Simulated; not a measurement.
# Be2K2F8Pb, a composed functional: a self-consistent calculation at fixed positions

Program: an electronic-structure code (development build), plane waves with its own PAW datasets. The cell is strained, with displaced atoms. It was generated, and needn't be a real material.

## Input

Lengths are in Å, energies in eV and positions fractional. Keys for the starting density, mixing and convergence are left out.

```yaml
crystal:
  lattice:
    - [5.376939, -0.012625, -0.002732]
    - [-2.699403, 4.751412, 0.028442]
    - [-2.695536, 1.627174, 7.095599]
  atoms:
    - { symbol: Be, position: [0.397894, 0.593508, 0.222148] }
    - { symbol: Be, position: [0.587206, 0.385059, 0.789199] }
    - { symbol: K, position: [0.218388, 0.827284, 0.604411] }
    - { symbol: K, position: [0.795372, 0.199602, 0.348292] }
    - { symbol: F, position: [0.339962, 0.645287, 0.001547] }
    - { symbol: F, position: [0.661461, 0.316463, 0.021591] }
    - { symbol: Pb, position: [0.977059, 0.987188, 0.984519] }
    - { symbol: F, position: [0.250054, 0.707762, 0.297311] }
    - { symbol: F, position: [0.321372, 0.261324, 0.307599] }
    - { symbol: F, position: [0.753379, 0.728637, 0.305251] }
    - { symbol: F, position: [0.69361, 0.253062, 0.711323] }
    - { symbol: F, position: [0.270191, 0.271508, 0.732437] }
    - { symbol: F, position: [0.735664, 0.765364, 0.707831] }
kpoints:
  mp_grid: { grid: [4, 4, 3], shift: [0.5, 0.5, 0.0] }
magnetization:
  spin_polarized: false
scf:
  occupations: { method: fermi_dirac, width: 0.0703 }
  lower_state_search: "off"
hamiltonian:
  pseudopotentials: { kind: paw }
  xc: { exchange: rpw86, correlation: lda }
total_charge: -2
basis:
  ecutwfc: 420
```

## Result

- Free energy: -22033.4882 eV per cell, -1694.8837 eV per atom (its zero depends on the PAW datasets)
- Energy extrapolated to zero smearing: -22033.4743 eV per cell
- Valence electrons: 94
- k-points at the start of the run: 24
- Spin: not polarised

Electrons near each atom are the smooth valence density's integral over a sphere (radii in Å: Be 1.31, K 1.40, F 0.96, Pb 1.40). The spheres may overlap, only waves up to 11 Å⁻¹ are summed, and the values aren't ionic charges.

| Atom | Electrons |
|---|---|
| Be 1 | 5.17 |
| Be 2 | 5.70 |
| K 3 | 7.91 |
| K 4 | 7.96 |
| F 5 | 6.78 |
| F 6 | 6.79 |
| Pb 7 | 12.10 |
| F 8 | 6.80 |
| F 9 | 6.81 |
| F 10 | 6.79 |
| F 11 | 6.84 |
| F 12 | 6.85 |
| F 13 | 6.76 |

Long-wave Fourier components of the smooth valence density, as its integral over the cell times exp(-iG·r), in electrons:

| h k l | d, Å | Re | Im |
|---|---|---|---|
| 0 0 1 | 7.085 | 4.97 | -0.80 |
| 0 1 0 | 4.620 | 4.08 | -0.71 |
| 1 -1 -1 | 4.584 | 2.18 | -0.36 |
| 1 0 0 | 4.565 | -1.28 | 1.56 |
| 0 1 1 | 4.351 | 4.39 | 1.95 |
| 1 -1 0 | 4.279 | 7.11 | -1.84 |
| 1 0 -1 | 4.267 | 5.02 | 2.51 |
| 0 0 2 | 3.542 | -11.2 | 3.92 |
| 1 -1 -2 | 3.526 | 0.15 | -3.60 |
| 0 1 -1 | 3.520 | -3.70 | -5.65 |
| 1 0 1 | 3.515 | -0.72 | 1.48 |
| 0 1 2 | 3.184 | 9.62 | 3.73 |
| 1 -1 1 | 3.139 | 9.86 | 5.99 |
| 1 0 -2 | 3.136 | 8.90 | -4.34 |

This state isn't known to be the ground state.
